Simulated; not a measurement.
# O8Be6Ba2, PBE: a self-consistent calculation at fixed positions

Program: an electronic-structure code (development build), plane waves with its own PAW datasets. The cell is a known structure type with other elements put in, at an estimated volume. It was generated, and needn't be a real material.

## Input

Lengths are in Å, energies in eV and positions fractional. Keys for the starting density, mixing and convergence are left out.

```yaml
crystal:
  lattice:
    - [4.632653, 0.0, 0.0]
    - [-2.316326, 4.011996, 0.0]
    - [0.0, 0.0, 9.001021]
  atoms:
    - { symbol: O, position: [0.66667, 0.33333, 0.25] }
    - { symbol: O, position: [0.33333, 0.66667, 0.75] }
    - { symbol: Be, position: [0.0, 0.0, 0.0] }
    - { symbol: Be, position: [0.0, 0.0, 0.5] }
    - { symbol: O, position: [0.66629, 0.0, 0.0] }
    - { symbol: O, position: [0.33371, 0.33371, 0.5] }
    - { symbol: O, position: [0.0, 0.66629, 0.0] }
    - { symbol: O, position: [0.66629, 0.0, 0.5] }
    - { symbol: O, position: [0.33371, 0.33371, 0.0] }
    - { symbol: O, position: [0.0, 0.66629, 0.5] }
    - { symbol: Ba, position: [0.33333, 0.66667, 0.25] }
    - { symbol: Ba, position: [0.66667, 0.33333, 0.75] }
    - { symbol: Be, position: [0.33333, 0.66667, 0.57075] }
    - { symbol: Be, position: [0.33334, 0.66667, 0.92925] }
    - { symbol: Be, position: [0.66667, 0.33333, 0.07075] }
    - { symbol: Be, position: [0.66667, 0.33334, 0.42925] }
kpoints:
  mp_grid: { grid: [5, 5, 2], shift: [0.0, 0.0, 0.0] }
magnetization:
  spin_polarized: false
scf:
  occupations: { method: fermi_dirac, width: 0.0922 }
  lower_state_search: "off"
hamiltonian:
  pseudopotentials: { kind: paw }
  xc: pbe
basis:
  ecutwfc: 420
```

## Result

- Free energy: -17018.5227 eV per cell, -1063.6577 eV per atom (its zero depends on the PAW datasets)
- Energy extrapolated to zero smearing: -17018.5227 eV per cell
- Valence electrons: 80
- k-points at the start of the run: 10
- Spin: not polarised

Electrons near each atom are the smooth valence density's integral over a sphere (radii in Å: O 0.95, Be 1.31, Ba 1.40). The spheres may overlap, only waves up to 11 Å⁻¹ are summed, and the values aren't ionic charges.

| Atom | Electrons |
|---|---|
| O 1 | 5.81 |
| O 2 | 5.81 |
| Be 3 | 4.75 |
| Be 4 | 4.75 |
| O 5 | 5.88 |
| O 6 | 5.88 |
| O 7 | 5.88 |
| O 8 | 5.88 |
| O 9 | 5.88 |
| O 10 | 5.88 |
| Ba 11 | 7.50 |
| Ba 12 | 7.50 |
| Be 13 | 4.35 |
| Be 14 | 4.35 |
| Be 15 | 4.35 |
| Be 16 | 4.35 |

Long-wave Fourier components of the smooth valence density, as its integral over the cell times exp(-iG·r), in electrons:

| h k l | d, Å | Re | Im |
|---|---|---|---|
| 0 0 2 | 4.500 | 14.5 | 0.00 |
| 0 1 0 | 4.012 | -10.8 | 0.00 |
| 1 0 0 | 4.012 | -10.8 | 0.00 |
| 1 -1 0 | 4.012 | -10.8 | 0.00 |
| 0 1 1 | 3.664 | -1.76 | 0.00 |
| 0 1 -1 | 3.664 | 1.76 | 0.00 |
| 1 0 1 | 3.664 | 1.76 | 0.00 |
| 1 0 -1 | 3.664 | -1.76 | 0.00 |
| 1 -1 1 | 3.664 | -1.76 | 0.00 |
| 1 -1 -1 | 3.664 | 1.76 | 0.00 |
| 0 1 2 | 2.995 | 8.55 | 0.00 |
| 0 1 -2 | 2.995 | 8.55 | 0.00 |
| 1 0 2 | 2.995 | 8.55 | 0.00 |
| 1 0 -2 | 2.995 | 8.55 | 0.00 |

This state isn't known to be the ground state.
